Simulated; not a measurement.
# Mn2O4, PBE with spin-orbit coupling: a self-consistent calculation at fixed positions

Program: an electronic-structure code (development build), plane waves with its own PAW datasets. The cell is strained, with displaced atoms. It was generated, and needn't be a real material.

## Input

Lengths are in Å, energies in eV and positions fractional. Keys for the starting density, mixing and convergence are left out.

```yaml
crystal:
  lattice:
    - [4.448458, 0.011243, -0.044317]
    - [0.011243, 4.396502, 0.020579]
    - [-0.028943, 0.01344, 2.856232]
  atoms:
    - { symbol: Mn, position: [0.004761, 0.995439, 0.964439], spin: 4.5, spin_axis: [-0.01013, 0.00471, 0.99994] }
    - { symbol: Mn, position: [0.517966, 0.531013, 0.535468], spin: -4.5, spin_axis: [-0.01013, 0.00471, 0.99994] }
    - { symbol: O, position: [0.316166, 0.313255, 0.012103] }
    - { symbol: O, position: [0.193507, 0.790928, 0.525087] }
    - { symbol: O, position: [0.713626, 0.693509, 0.005133] }
    - { symbol: O, position: [0.835185, 0.192886, 0.498175] }
kpoints:
  mp_grid: { grid: [4, 4, 6], shift: [0.0, 0.0, 0.0] }
magnetization:
  noncollinear: true
  spin_orbit: true
scf:
  occupations: { method: fermi_dirac }
hamiltonian:
  pseudopotentials: { kind: paw_fr }
  xc: pbe
basis:
  ecutwfc: 420
```

## Result

- Free energy: -10067.4043 eV per cell, -1677.9007 eV per atom (its zero depends on the PAW datasets)
- Energy extrapolated to zero smearing: -10067.3875 eV per cell
- Valence electrons: 54
- k-points at the start of the run: 96
- Spin: spinor wavefunctions
- Total spin moment of the cell: about (0.0, 0.0, 0.0) μB

Electrons near each atom are the smooth valence density's integral over a sphere (radii in Å: Mn 1.40, O 0.95). The spheres may overlap, only waves up to 11 Å⁻¹ are summed, and the values aren't ionic charges. The spin moments are the program's own, under a smooth weight round each atom that overlaps its neighbours', so an atom can show some of a neighbour's spin and they needn't add up to the total.

| Atom | Electrons | Spin moment (x, y, z), μB |
|---|---|---|
| Mn 1 | 16.24 | 0.05, -0.07, 2.29 |
| Mn 2 | 15.99 | -0.06, 0.09, -2.33 |
| O 3 | 5.66 | -0.01, 0.01, -0.20 |
| O 4 | 5.78 | 0.00, -0.01, 0.19 |
| O 5 | 5.81 | -0.01, 0.01, -0.29 |
| O 6 | 5.75 | 0.01, -0.01, 0.39 |

Long-wave Fourier components of the smooth valence density, as its integral over the cell times exp(-iG·r), in electrons:

| h k l | d, Å | Re | Im |
|---|---|---|---|
| 1 0 0 | 4.448 | 1.26 | 0.88 |
| 0 1 0 | 4.396 | -0.45 | 2.91 |
| 1 1 0 | 3.135 | 22.4 | -2.70 |
| 1 -1 0 | 3.119 | 23.2 | 0.54 |
| 0 0 1 | 2.856 | 0.04 | 4.58 |
| 1 0 -1 | 2.425 | 11.3 | -1.06 |
| 0 1 1 | 2.405 | 10.7 | -1.06 |
| 0 1 -1 | 2.385 | 13.1 | -1.72 |
| 1 0 1 | 2.381 | 11.7 | -0.36 |
| 2 0 0 | 2.224 | 6.66 | -0.56 |
| 0 2 0 | 2.198 | 5.28 | -3.01 |
| 1 -1 -1 | 2.128 | 10.9 | -5.03 |
| 1 1 -1 | 2.119 | -11.6 | -1.03 |
| 1 1 1 | 2.103 | -10.3 | 7.24 |

This state isn't known to be the ground state.
